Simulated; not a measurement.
# O10Na2V4, r2SCAN: a self-consistent calculation at fixed positions

Program: an electronic-structure code (development build), plane waves with its own PAW datasets. The cell is strained, with displaced atoms. It was generated, and needn't be a real material.

## Input

Lengths are in Å, energies in eV and positions fractional. Keys for the starting density, mixing and convergence are left out.

```yaml
crystal:
  lattice:
    - [11.3797422, -0.08523903, 0.04264352]
    - [-0.02727338, 3.62749921, -0.00935522]
    - [0.017682, -0.01212362, 4.76089358]
  atoms:
    - { symbol: O, position: [0.24504654, 0.24822471, 0.00020801] }
    - { symbol: O, position: [0.75355261, 0.73010943, 0.02167804] }
    - { symbol: O, position: [0.92544084, 0.24581676, 0.01850087] }
    - { symbol: O, position: [0.56685089, 0.23719358, 0.98806012] }
    - { symbol: O, position: [0.42473101, 0.69817326, 0.99433879] }
    - { symbol: O, position: [0.06303164, 0.73860348, 0.98467099] }
    - { symbol: Na, position: [0.7501215, 0.24287126, 0.35094602] }
    - { symbol: Na, position: [0.25114448, 0.73569308, 0.66959877] }
    - { symbol: V, position: [0.09813872, 0.22008569, 0.1146442] }
    - { symbol: V, position: [0.39651188, 0.2641983, 0.10608367] }
    - { symbol: V, position: [0.60415054, 0.75904946, 0.89692255] }
    - { symbol: V, position: [0.8958024, 0.73822234, 0.88546183] }
    - { symbol: O, position: [0.11802927, 0.26942055, 0.44468682] }
    - { symbol: O, position: [0.38493661, 0.28677023, 0.45043171] }
    - { symbol: O, position: [0.61047412, 0.7498394, 0.57060811] }
    - { symbol: O, position: [0.88888319, 0.77943072, 0.54674888] }
kpoints:
  mp_grid: { grid: [2, 5, 4], shift: [0.5, 0.0, 0.0] }
magnetization:
  spin_polarized: false
scf:
  occupations: { method: gaussian, width: 0.0131 }
  lower_state_search: "off"
hamiltonian:
  pseudopotentials: { kind: paw }
  xc: r2scan
basis:
  ecutwfc: 500
```

## Result

- Free energy: -20344.7373 eV per cell, -1271.5461 eV per atom (its zero depends on the PAW datasets)
- Energy extrapolated to zero smearing: -20344.7370 eV per cell
- Valence electrons: 130
- k-points at the start of the run: 20
- Spin: not polarised

Electrons near each atom are the smooth valence density's integral over a sphere (radii in Å: O 0.95, Na 1.40, V 1.40). The spheres may overlap, only waves up to 11 Å⁻¹ are summed, and the values aren't ionic charges.

| Atom | Electrons |
|---|---|
| O 1 | 5.84 |
| O 2 | 5.84 |
| O 3 | 5.76 |
| O 4 | 5.80 |
| O 5 | 5.83 |
| O 6 | 5.77 |
| Na 7 | 8.28 |
| Na 8 | 8.30 |
| V 9 | 14.17 |
| V 10 | 14.30 |
| V 11 | 14.33 |
| V 12 | 14.19 |
| O 13 | 5.75 |
| O 14 | 5.70 |
| O 15 | 5.81 |
| O 16 | 5.72 |

Long-wave Fourier components of the smooth valence density, as the integral over the cell of the density times exp(-iG·r), in electrons:

| h k l | d, Å | Re | Im |
|---|---|---|---|
| 1 0 0 | 11.379 | 0.50 | 0.19 |
| 2 0 0 | 5.689 | 2.59 | 1.19 |
| 0 0 1 | 4.761 | 35.7 | 0.52 |
| 1 0 1 | 4.404 | -6.52 | -1.42 |
| 1 0 -1 | 4.380 | 6.00 | 1.37 |
| 3 0 0 | 3.793 | 0.34 | 0.33 |
| 2 0 1 | 3.664 | 16.3 | 0.66 |
| 2 0 -1 | 3.638 | 14.8 | -0.02 |
| 0 1 0 | 3.627 | -2.43 | -0.11 |
| 1 -1 0 | 3.471 | 24.4 | 2.30 |
| 1 1 0 | 3.441 | -18.3 | 2.74 |
| 2 -1 0 | 3.079 | 0.59 | -4.15 |
| 2 1 0 | 3.038 | -0.02 | -4.01 |
| 3 0 1 | 2.977 | -34.9 | 0.34 |

This state isn't known to be the ground state.
